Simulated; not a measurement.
# SnCs2Cl6, r2SCAN: a self-consistent calculation at fixed positions

Program: an electronic-structure code (development build), plane waves with its own PAW datasets. The cell is a slab in vacuum. It was generated, and needn't be a real material.

## Input

Lengths are in Å, energies in eV and positions fractional. Keys for the starting density, mixing and convergence are left out.

```yaml
crystal:
  lattice:
    - [7.004771, 0.0, 0.0]
    - [3.680226, 6.30133, 0.0]
    - [0.0, 0.0, 19.94057094]
  atoms:
    - { symbol: Sn, position: [0.140631, 0.160191, 0.49533835] }
    - { symbol: Cs, position: [0.514189, 0.474657, 0.56800648] }
    - { symbol: Cs, position: [0.835151, 0.852305, 0.4263515] }
    - { symbol: Cl, position: [0.509086, 0.980463, 0.57293274] }
    - { symbol: Cl, position: [0.321644, 0.306776, 0.43702706] }
    - { symbol: Cl, position: [0.833801, 0.309802, 0.42626663] }
    - { symbol: Cl, position: [0.985218, 0.025725, 0.57373337] }
    - { symbol: Cl, position: [0.993604, 0.470812, 0.56517226] }
    - { symbol: Cl, position: [0.329925, 0.829316, 0.43648904] }
kpoints:
  mp_grid: { grid: [3, 3, 1], shift: [0.5, 0.0, 0.0] }
magnetization:
  spin_polarized: false
scf:
  occupations: { method: cold, width: 0.0416 }
  lower_state_search: "off"
hamiltonian:
  pseudopotentials: { kind: paw }
  xc: r2scan
efield:
  axis: 3
  dipole_correction: true
basis:
  ecutwfc: 500
```

## Result

- Free energy: -23926.5884 eV per cell, -2658.5098 eV per atom (its zero depends on the PAW datasets)
- Energy extrapolated to zero smearing: -23926.5884 eV per cell
- Valence electrons: 74
- k-points at the start of the run: 5
- Spin: not polarised

Electrons near each atom are the smooth valence density's integral over a sphere (radii in Å: Sn 1.40, Cs 1.40, Cl 1.28). The spheres may overlap, only waves up to 11 Å⁻¹ are summed, and the values aren't ionic charges.

| Atom | Electrons |
|---|---|
| Sn 1 | 12.38 |
| Cs 2 | 6.70 |
| Cs 3 | 6.69 |
| Cl 4 | 6.20 |
| Cl 5 | 6.29 |
| Cl 6 | 6.31 |
| Cl 7 | 6.26 |
| Cl 8 | 6.27 |
| Cl 9 | 6.27 |

Long-wave Fourier components of the smooth valence density, as the integral over the cell of the density times exp(-iG·r), in electrons:

| h k l | d, Å | Re | Im |
|---|---|---|---|
| 0 0 1 | 19.941 | -67.1 | -0.15 |
| 0 0 2 | 9.970 | 48.9 | 0.38 |
| 0 0 3 | 6.647 | -25.3 | -0.73 |
| 0 1 0 | 6.301 | 8.44 | -13.1 |
| 1 1 0 | 6.195 | -2.84 | -12.2 |
| 1 0 0 | 6.049 | 7.64 | -7.20 |
| 0 1 1 | 6.008 | -7.51 | 11.7 |
| 0 1 -1 | 6.008 | -8.27 | 13.5 |
| 1 1 1 | 5.916 | 3.62 | 12.2 |
| 1 1 -1 | 5.916 | 2.32 | 11.8 |
| 1 0 1 | 5.788 | -7.75 | 6.39 |
| 1 0 -1 | 5.788 | -7.04 | 8.75 |
| 0 1 2 | 5.327 | 5.94 | -9.68 |
| 0 1 -2 | 5.327 | 6.98 | -13.0 |

This state isn't known to be the ground state.
